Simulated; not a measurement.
# Eu12P15, PBE: a self-consistent calculation at fixed positions

Program: an electronic-structure code (development build), plane waves with its own PAW datasets. The cell is a crystal's, with a point defect. It was generated, and needn't be a real material.

## Input

Lengths are in Å, energies in eV and positions fractional. Keys for the starting density, mixing and convergence are left out.

```yaml
crystal:
  lattice:
    - [-6.788607, -0.214266, 2.655601]
    - [6.949165, -0.07242, 8.359942]
    - [0.213536, 8.399857, 2.540483]
  atoms:
    - { symbol: Eu, position: [0.588975, 0.088632, 0.170047] }
    - { symbol: Eu, position: [0.07843, 0.577067, 0.177659] }
    - { symbol: Eu, position: [0.914831, 0.416079, 0.835109] }
    - { symbol: Eu, position: [0.414527, 0.912307, 0.835137] }
    - { symbol: Eu, position: [0.461688, 0.460108, 0.665969] }
    - { symbol: Eu, position: [0.950508, 0.955596, 0.665578] }
    - { symbol: Eu, position: [0.300509, 0.28446, 0.340521] }
    - { symbol: Eu, position: [0.78972, 0.785136, 0.335004] }
    - { symbol: P, position: [0.257181, 0.419082, 0.994129] }
    - { symbol: P, position: [0.752124, 0.918806, 0.00583] }
    - { symbol: P, position: [0.515865, 0.3415, 0.003123] }
    - { symbol: P, position: [0.003305, 0.837686, 0.998835] }
    - { symbol: P, position: [0.13918, 0.459375, 0.497576] }
    - { symbol: P, position: [0.631634, 0.960145, 0.506941] }
    - { symbol: P, position: [0.376534, 0.034489, 0.507485] }
    - { symbol: P, position: [0.865122, 0.542765, 0.509658] }
    - { symbol: P, position: [0.538448, 0.215112, 0.844111] }
    - { symbol: P, position: [0.981546, 0.293527, 0.154953] }
    - { symbol: P, position: [0.468328, 0.797466, 0.144444] }
    - { symbol: P, position: [0.675825, 0.499399, 0.339408] }
    - { symbol: P, position: [0.167274, 0.994068, 0.346242] }
    - { symbol: P, position: [0.077414, 0.261059, 0.647861] }
    - { symbol: P, position: [0.577354, 0.761334, 0.655444] }
    - { symbol: Eu, position: [0.120501, 0.116612, 0.008818] }
    - { symbol: Eu, position: [0.625079, 0.63089, 0.008129] }
    - { symbol: Eu, position: [0.753315, 0.258481, 0.493222] }
    - { symbol: Eu, position: [0.23749, 0.744069, 0.493384] }
kpoints:
  mp_grid: { grid: [3, 2, 2], shift: [0.0, 0.0, 0.5] }
magnetization:
  spin_polarized: false
scf:
  occupations: { method: fermi_dirac }
  lower_state_search: "off"
hamiltonian:
  pseudopotentials: { kind: paw }
  xc: pbe
basis:
  ecutwfc: 420
```

## Result

- Free energy: -116482.6846 eV per cell, -4314.1735 eV per atom (its zero depends on the PAW datasets)
- Energy extrapolated to zero smearing: -116477.7947 eV per cell
- Valence electrons: 279
- k-points at the start of the run: 6
- Spin: not polarised

Electrons near each atom are the smooth valence density's integral over a sphere (radii in Å: Eu 1.40, P 1.39). The spheres may overlap, only waves up to 11 Å⁻¹ are summed, and the values aren't ionic charges.

| Atom | Electrons |
|---|---|
| Eu 1 | 14.77 |
| Eu 2 | 14.77 |
| Eu 3 | 14.80 |
| Eu 4 | 14.79 |
| Eu 5 | 14.80 |
| Eu 6 | 14.79 |
| Eu 7 | 14.79 |
| Eu 8 | 14.79 |
| P 9 | 4.75 |
| P 10 | 4.84 |
| P 11 | 4.75 |
| P 12 | 4.58 |
| P 13 | 4.80 |
| P 14 | 4.87 |
| P 15 | 4.86 |
| P 16 | 4.84 |
| P 17 | 4.62 |
| P 18 | 4.64 |
| P 19 | 4.69 |
| P 20 | 4.75 |
| P 21 | 4.70 |
| P 22 | 4.70 |
| P 23 | 4.71 |
| Eu 24 | 14.78 |
| Eu 25 | 14.80 |
| Eu 26 | 14.81 |
| Eu 27 | 14.80 |

Long-wave Fourier components of the smooth valence density, as its integral over the cell times exp(-iG·r), in electrons:

| h k l | d, Å | Re | Im |
|---|---|---|---|
| 0 1 0 | 9.956 | -0.17 | -3.33 |
| 0 0 1 | 8.457 | -4.16 | -6.61 |
| 0 1 1 | 7.489 | 5.30 | -0.37 |
| 1 0 0 | 6.856 | -3.23 | 3.67 |
| 1 -1 0 | 6.822 | 2.15 | 1.81 |
| 0 1 -1 | 5.744 | 0.86 | -2.46 |
| 1 0 1 | 5.727 | -3.64 | -2.56 |
| 1 -1 -1 | 5.424 | 12.3 | 2.16 |
| 1 -1 1 | 5.203 | 3.22 | 4.81 |
| 1 0 -1 | 4.998 | -2.25 | 4.92 |
| 0 2 0 | 4.978 | 2.52 | 15.2 |
| 1 1 0 | 4.924 | -11.1 | -3.53 |
| 0 2 1 | 4.888 | -16.1 | 5.93 |
| 1 -2 0 | 4.887 | 5.97 | -3.28 |

This state isn't known to be the ground state.
